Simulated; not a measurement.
# CaMg2As2, PBE: a self-consistent calculation at fixed positions

Program: an electronic-structure code (development build), plane waves with its own PAW datasets. The cell is strained, with displaced atoms. It was generated, and needn't be a real material.

## Input

Lengths are in Å, energies in eV and positions fractional. Keys for the starting density, mixing and convergence are left out.

```yaml
crystal:
  lattice:
    - [2.13868, 3.709429, -0.067846]
    - [-2.057704, 3.662677, -0.028507]
    - [-0.064628, -0.091391, 6.999635]
  atoms:
    - { symbol: Ca, position: [0.988481, 0.003241, 0.997895] }
    - { symbol: Mg, position: [0.346971, 0.341373, 0.633149] }
    - { symbol: Mg, position: [0.685813, 0.643017, 0.374279] }
    - { symbol: As, position: [0.330207, 0.344755, 0.255812] }
    - { symbol: As, position: [0.670783, 0.654443, 0.740492] }
kpoints:
  mp_grid: { grid: [5, 5, 3], shift: [0.5, 0.0, 0.0] }
magnetization:
  spin_polarized: false
scf:
  occupations: { method: gaussian, width: 0.0137 }
  lower_state_search: "off"
hamiltonian:
  pseudopotentials: { kind: paw }
  xc: pbe
basis:
  ecutwfc: 420
```

## Result

- Free energy: -15381.1450 eV per cell, -3076.2290 eV per atom (its zero depends on the PAW datasets)
- Energy extrapolated to zero smearing: -15381.1450 eV per cell
- Valence electrons: 60
- k-points at the start of the run: 38
- Spin: not polarised

Electrons near each atom are the smooth valence density's integral over a sphere (radii in Å: Ca 1.40, Mg 1.40, As 1.40). The spheres may overlap, only waves up to 11 Å⁻¹ are summed, and the values aren't ionic charges.

| Atom | Electrons |
|---|---|
| Ca 1 | 8.44 |
| Mg 2 | 9.19 |
| Mg 3 | 9.19 |
| As 4 | 14.32 |
| As 5 | 14.35 |

Long-wave Fourier components of the smooth valence density, as the integral over the cell of the density times exp(-iG·r), in electrons:

| h k l | d, Å | Re | Im |
|---|---|---|---|
| 0 0 1 | 6.997 | -5.23 | 0.38 |
| 1 1 0 | 3.684 | -10.5 | 0.69 |
| 1 0 0 | 3.680 | -11.9 | 1.28 |
| 0 1 0 | 3.612 | -15.3 | -0.59 |
| 0 0 2 | 3.498 | -16.8 | -0.31 |
| 1 0 -1 | 3.297 | 21.0 | 0.44 |
| 1 1 -1 | 3.295 | 1.31 | 0.04 |
| 1 1 1 | 3.226 | 20.0 | 1.02 |
| 1 0 1 | 3.219 | 1.83 | -1.43 |
| 0 1 1 | 3.213 | 3.47 | 0.08 |
| 0 1 -1 | 3.206 | 21.2 | -0.56 |
| 1 0 -2 | 2.573 | 23.8 | -0.66 |
| 1 1 -2 | 2.570 | 2.97 | -0.02 |
| 0 1 2 | 2.517 | 5.92 | 0.29 |

This state isn't known to be the ground state.
